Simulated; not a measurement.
# Na4TlP2, LDA: a self-consistent calculation at fixed positions

Program: an electronic-structure code (development build), plane waves with its own PAW datasets. The cell is a known structure type with other elements put in, at an estimated volume, with no exact symmetry. It was generated, and needn't be a real material.

## Input

Lengths are in Å, energies in eV and positions fractional. Keys for the starting density, mixing and convergence are left out.

```yaml
crystal:
  lattice:
    - [4.94359207, -0.00074374, -0.00084745]
    - [-2.47243952, 4.28264924, 8.099e-05]
    - [-0.00100548, -2.85551894, 8.37668879]
  atoms:
    - { symbol: Na, position: [0.220286, 0.450113, 0.619733] }
    - { symbol: Na, position: [0.769003, 0.629613, 0.40763] }
    - { symbol: Tl, position: [0.948585, 0.004469, 0.987057] }
    - { symbol: P, position: [0.116777, 0.244431, 0.296732] }
    - { symbol: P, position: [0.879384, 0.816012, 0.753601] }
    - { symbol: Na, position: [0.359647, 0.79918, 0.232008] }
    - { symbol: Na, position: [0.567659, 0.095526, 0.788742] }
kpoints:
  mp_grid: { grid: [4, 5, 2], shift: [0.5, 0.5, 0.0] }
magnetization:
  spin_polarized: false
scf:
  occupations: { method: fermi_dirac }
  lower_state_search: "off"
hamiltonian:
  pseudopotentials: { kind: paw }
  xc: lda
basis:
  ecutwfc: 420
```

## Result

- Free energy: -18463.6046 eV per cell, -2637.6578 eV per atom (its zero depends on the PAW datasets)
- Energy extrapolated to zero smearing: -18463.5680 eV per cell
- Valence electrons: 59
- k-points at the start of the run: 20
- Spin: not polarised

Electrons near each atom are the smooth valence density's integral over a sphere (radii in Å: Na 1.40, Tl 1.40, P 1.39). The spheres may overlap, only waves up to 11 Å⁻¹ are summed, and the values aren't ionic charges.

| Atom | Electrons |
|---|---|
| Na 1 | 8.33 |
| Na 2 | 8.31 |
| Tl 3 | 11.81 |
| P 4 | 4.35 |
| P 5 | 5.19 |
| Na 6 | 8.34 |
| Na 7 | 8.42 |

Long-wave Fourier components of the smooth valence density, as its integral over the cell times exp(-iG·r), in electrons:

| h k l | d, Å | Re | Im |
|---|---|---|---|
| 0 0 1 | 8.377 | 0.26 | 1.99 |
| 0 1 -1 | 4.221 | 10.5 | -5.96 |
| 1 -1 0 | 4.221 | 5.08 | 7.33 |
| 1 0 0 | 4.220 | 3.98 | 0.38 |
| 0 0 2 | 4.188 | -7.18 | 4.61 |
| 0 1 0 | 4.053 | 6.47 | 5.44 |
| 1 -1 1 | 4.053 | -0.56 | 1.10 |
| 1 0 -1 | 4.053 | 7.79 | 3.36 |
| 0 1 -2 | 3.539 | -0.55 | -7.51 |
| 1 -1 -1 | 3.539 | 1.76 | 2.43 |
| 1 0 1 | 3.537 | 0.16 | 1.72 |
| 1 0 -2 | 3.260 | 29.4 | 7.30 |
| 0 1 1 | 3.259 | 28.1 | 0.63 |
| 1 -1 2 | 3.259 | 29.1 | 2.52 |

This state isn't known to be the ground state.
